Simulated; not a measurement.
# KCl, r2SCAN: a self-consistent calculation at fixed positions

Program: an electronic-structure code (development build), plane waves with its own PAW datasets. The cell is a known structure type with other elements put in, at an estimated volume, with no exact symmetry. It was generated, and needn't be a real material.

## Input

Lengths are in Å, energies in eV and positions fractional. Keys for the starting density, mixing and convergence are left out.

```yaml
crystal:
  lattice:
    - [-0.00555221, 3.1124751, 3.15088366]
    - [3.10609175, 0.02754005, 3.1177914]
    - [3.0988484, 3.07214048, 0.03478241]
  atoms:
    - { symbol: K, position: [0.933854, 0.042274, 0.008761] }
    - { symbol: Cl, position: [0.504689, 0.466177, 0.485919] }
kpoints:
  mp_grid: { grid: [5, 5, 5], shift: [0.0, 0.5, 0.5] }
magnetization:
  spin_polarized: false
scf:
  occupations: { method: fermi_dirac, width: 0.0634 }
  lower_state_search: "off"
hamiltonian:
  pseudopotentials: { kind: paw }
  xc: r2scan
basis:
  ecutwfc: 500
```

## Result

- Free energy: -2630.3517 eV per cell, -1315.1758 eV per atom (its zero depends on the PAW datasets)
- Energy extrapolated to zero smearing: -2630.3517 eV per cell
- Valence electrons: 16
- k-points at the start of the run: 63
- Spin: not polarised

Electrons near each atom are the smooth valence density's integral over a sphere (radii in Å: K 1.40, Cl 1.28). The spheres may overlap, only waves up to 11 Å⁻¹ are summed, and the values aren't ionic charges.

| Atom | Electrons |
|---|---|
| K 1 | 7.86 |
| Cl 2 | 6.26 |

Long-wave Fourier components of the smooth valence density, as its integral over the cell times exp(-iG·r), in electrons:

| h k l | d, Å | Re | Im |
|---|---|---|---|
| 1 0 0 | 3.610 | 0.88 | 2.50 |
| 1 1 1 | 3.601 | 1.51 | -0.65 |
| 0 1 0 | 3.559 | 1.28 | -2.46 |
| 0 0 1 | 3.548 | 1.39 | -0.71 |
| 1 1 0 | 3.116 | 8.89 | 1.47 |
| 0 1 1 | 3.105 | 8.54 | -0.51 |
| 1 0 1 | 3.078 | 8.55 | 2.04 |
| 2 1 1 | 2.214 | 4.89 | 2.16 |
| 1 2 1 | 2.200 | 5.06 | 0.28 |
| 1 0 -1 | 2.199 | 4.93 | 1.35 |
| 1 -1 0 | 2.191 | 4.45 | 1.73 |
| 1 1 2 | 2.182 | 5.11 | 0.78 |
| 0 1 -1 | 2.166 | 5.07 | -0.49 |
| 2 1 0 | 1.888 | 1.16 | 1.25 |

This state isn't known to be the ground state.
